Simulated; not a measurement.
# O6V4, ωPBEh: a self-consistent calculation at fixed positions

Program: an electronic-structure code (development build), plane waves with its own PAW datasets. The cell is strained, with displaced atoms. It was generated, and needn't be a real material.

## Input

Lengths are in Å, energies in eV and positions fractional. Keys for the starting density, mixing and convergence are left out.

```yaml
crystal:
  lattice:
    - [4.2410292, 2.5105354, -0.04854663]
    - [4.24054126, -2.50969647, -0.0227387]
    - [5.53325431, 0.02451933, -4.48530038]
  atoms:
    - { symbol: O, position: [0.19239345, 0.47843971, 0.23537323] }
    - { symbol: O, position: [0.51313338, 0.81124031, 0.2525364] }
    - { symbol: O, position: [0.78999765, 0.5194298, 0.76024516] }
    - { symbol: O, position: [0.49427502, 0.21129343, 0.73260811] }
    - { symbol: O, position: [0.18536576, 0.7759319, 0.77142312] }
    - { symbol: O, position: [0.80061401, 0.17906325, 0.25888037] }
    - { symbol: V, position: [0.80720922, 0.79619707, 0.92524471] }
    - { symbol: V, position: [0.20216284, 0.21252148, 0.56727234] }
    - { symbol: V, position: [0.23643179, 0.20438825, 0.04841044] }
    - { symbol: V, position: [0.77331218, 0.73426759, 0.46814858] }
kpoints:
  mp_grid: { grid: [3, 3, 2], shift: [0, 0, 0] }
magnetization:
  spin_polarized: false
scf:
  occupations: { method: gaussian, width: 0.0153 }
hamiltonian:
  pseudopotentials: { kind: paw }
  xc: wpbeh
basis:
  ecutwfc: 420
```

## Result

The hybrid ran on the mesh above. Its free energy and density were then corrected to a 5×5×4 mesh, by adding the change that a PBE run showed between the two meshes.

- Free energy: -15047.2538 eV per cell, -1504.7254 eV per atom (its zero depends on the PAW datasets)
- Valence electrons: 88
- k-points at the start of the run: 10
- Spin: not polarised

Electrons near each atom are the smooth valence density's integral over a sphere (radii in Å: O 0.95, V 1.40). The spheres may overlap, only waves up to 11 Å⁻¹ are summed, and the values aren't ionic charges.

| Atom | Electrons |
|---|---|
| O 1 | 5.74 |
| O 2 | 5.78 |
| O 3 | 5.86 |
| O 4 | 5.84 |
| O 5 | 6.70 |
| O 6 | 6.16 |
| V 7 | 15.56 |
| V 8 | 14.19 |
| V 9 | 14.57 |
| V 10 | 14.48 |

Long-wave Fourier components of the smooth valence density, as its integral over the cell times exp(-iG·r), in electrons:

| h k l | d, Å | Re | Im |
|---|---|---|---|
| 0 0 1 | 4.439 | 0.07 | 3.56 |
| 1 0 1 | 4.109 | -0.33 | -0.84 |
| 0 1 1 | 4.086 | 0.85 | -0.44 |
| 1 1 1 | 4.062 | -0.53 | 4.89 |
| 0 1 0 | 3.655 | 2.87 | 0.31 |
| 1 0 0 | 3.625 | 5.00 | 0.38 |
| 1 1 2 | 3.546 | -34.8 | -0.33 |
| 1 1 0 | 2.643 | -25.2 | -0.05 |
| 1 0 2 | 2.636 | -11.6 | 1.24 |
| 0 1 2 | 2.613 | -13.5 | -0.33 |
| 1 -1 0 | 2.510 | 19.0 | -2.73 |
| 2 1 2 | 2.464 | -9.72 | -0.68 |
| 1 2 2 | 2.463 | -9.86 | 0.18 |
| 0 1 -1 | 2.286 | 3.71 | 0.40 |

This state isn't known to be the ground state.
